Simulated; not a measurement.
# As4Cr2, r2SCAN: a self-consistent calculation at fixed positions

Program: an electronic-structure code (development build), plane waves with its own PAW datasets. The cell is a known structure type with other elements put in, at an estimated volume. It was generated, and needn't be a real material.

## Input

Lengths are in Å, energies in eV and positions fractional. Keys for the starting density, mixing and convergence are left out.

```yaml
crystal:
  lattice:
    - [3.732501, 0.0, 0.0]
    - [0.0, 3.732501, 0.0]
    - [0.0, 0.0, 7.644667]
  atoms:
    - { symbol: As, position: [0.0, 0.5, 0.33] }
    - { symbol: As, position: [0.5, 0.0, 0.67] }
    - { symbol: As, position: [0.0, 0.0, 0.0] }
    - { symbol: As, position: [0.5, 0.5, 0.0] }
    - { symbol: Cr, position: [0.0, 0.5, 0.735] }
    - { symbol: Cr, position: [0.5, 0.0, 0.265] }
kpoints:
  mp_grid: { grid: [5, 5, 3], shift: [0.0, 0.0, 0.0] }
magnetization:
  spin_polarized: false
scf:
  occupations: { method: gaussian, width: 0.2904 }
  lower_state_search: "off"
hamiltonian:
  pseudopotentials: { kind: paw }
  xc: r2scan
basis:
  ecutwfc: 500
```

## Result

- Free energy: -26219.6603 eV per cell, -4369.9434 eV per atom (its zero depends on the PAW datasets)
- Energy extrapolated to zero smearing: -26219.4344 eV per cell
- Valence electrons: 88
- k-points at the start of the run: 12
- Spin: not polarised

Electrons near each atom are the smooth valence density's integral over a sphere (radii in Å: As 1.40, Cr 1.40). The spheres may overlap, only waves up to 11 Å⁻¹ are summed, and the values aren't ionic charges.

| Atom | Electrons |
|---|---|
| As 1 | 14.01 |
| As 2 | 14.01 |
| As 3 | 14.20 |
| As 4 | 14.20 |
| Cr 5 | 13.12 |
| Cr 6 | 13.12 |

Long-wave Fourier components of the smooth valence density, as its integral over the cell times exp(-iG·r), in electrons:

| h k l | d, Å | Re | Im |
|---|---|---|---|
| 0 0 1 | 7.645 | 11.9 | 0.00 |
| 0 0 2 | 3.822 | -10.5 | 0.00 |
| 0 1 1 | 3.354 | 0.00 | -1.10 |
| 0 1 -1 | 3.354 | 0.00 | 1.10 |
| 1 0 1 | 3.354 | 0.00 | 1.10 |
| 1 0 -1 | 3.354 | 0.00 | -1.10 |
| 0 1 2 | 2.671 | 0.00 | -12.5 |
| 0 1 -2 | 2.671 | 0.00 | 12.5 |
| 1 0 2 | 2.671 | 0.00 | 12.5 |
| 1 0 -2 | 2.671 | 0.00 | -12.5 |
| 1 1 0 | 2.639 | -16.9 | 0.00 |
| 1 -1 0 | 2.639 | -16.9 | 0.00 |
| 0 0 3 | 2.548 | 40.1 | 0.00 |
| 1 1 1 | 2.495 | 27.4 | 0.00 |

This state isn't known to be the ground state.
